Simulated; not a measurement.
# TiNaS2, HSE06: a self-consistent calculation at fixed positions

Program: an electronic-structure code (development build), plane waves with its own PAW datasets. The cell is strained, with displaced atoms. It was generated, and needn't be a real material.

## Input

Lengths are in Å, energies in eV and positions fractional. Keys for the starting density, mixing and convergence are left out.

```yaml
crystal:
  lattice:
    - [1.749388, 2.998127, 0.00345]
    - [-1.743807, 2.994905, 0.044734]
    - [-1.827308, 1.052237, 6.849525]
  atoms:
    - { symbol: Ti, position: [0.028219, 0.968666, 0.005914], spin: 1.0 }
    - { symbol: Na, position: [0.582742, 0.94746, 0.52006], spin: 0.0 }
    - { symbol: S, position: [0.190769, 0.485787, 0.808069], spin: 0.0 }
    - { symbol: S, position: [0.748386, 0.516773, 0.192775], spin: 0.0 }
kpoints:
  mp_grid: { grid: [6, 6, 3], shift: [0, 0, 0] }
magnetization:
  spin_polarized: true
scf:
  occupations: { method: fermi_dirac }
hamiltonian:
  pseudopotentials: { kind: paw }
  xc: hse06
basis:
  ecutwfc: 420
```

## Result

- Free energy: -5796.1147 eV per cell, -1449.0287 eV per atom (its zero depends on the PAW datasets)
- Energy extrapolated to zero smearing: -5796.1144 eV per cell
- Valence electrons: 33
- k-points at the start of the run: 56
- Spin: collinear
- Total spin moment of the cell: about 1.0 μB

Electrons near each atom are the smooth valence density's integral over a sphere (radii in Å: Ti 1.40, Na 1.40, S 1.32). The spheres may overlap, only waves up to 11 Å⁻¹ are summed, and the values aren't ionic charges. The spin moments are the program's own, from other spheres that don't overlap.

| Atom | Electrons | Spin moment, μB |
|---|---|---|
| Ti 1 | 11.26 | 0.70 |
| Na 2 | 8.33 | 0.01 |
| S 3 | 5.61 | -0.01 |
| S 4 | 5.59 | -0.01 |

Long-wave Fourier components of the smooth valence density, as its integral over the cell times exp(-iG·r), in electrons:

| h k l | d, Å | Re | Im |
|---|---|---|---|
| 0 0 1 | 6.819 | 6.12 | 0.64 |
| 0 0 2 | 3.409 | 9.66 | -2.30 |
| 0 1 1 | 2.995 | -0.75 | -0.18 |
| 1 0 0 | 2.982 | 2.36 | 2.20 |
| 1 1 0 | 2.958 | -0.72 | 1.13 |
| 1 0 -1 | 2.906 | 8.82 | -4.41 |
| 1 1 1 | 2.888 | 8.35 | -3.11 |
| 0 1 0 | 2.869 | 8.11 | 3.57 |
| 0 1 2 | 2.630 | 16.1 | 1.24 |
| 1 0 1 | 2.587 | 15.1 | -4.38 |
| 1 1 -1 | 2.567 | 15.6 | 0.54 |
| 1 0 -2 | 2.444 | -2.49 | 0.44 |
| 1 1 2 | 2.436 | -0.90 | 1.98 |
| 0 1 -1 | 2.394 | -1.09 | -1.25 |

This state isn't known to be the ground state. A hybrid can settle in a wrong state on a partly filled d or f shell, so these values are doubtful.
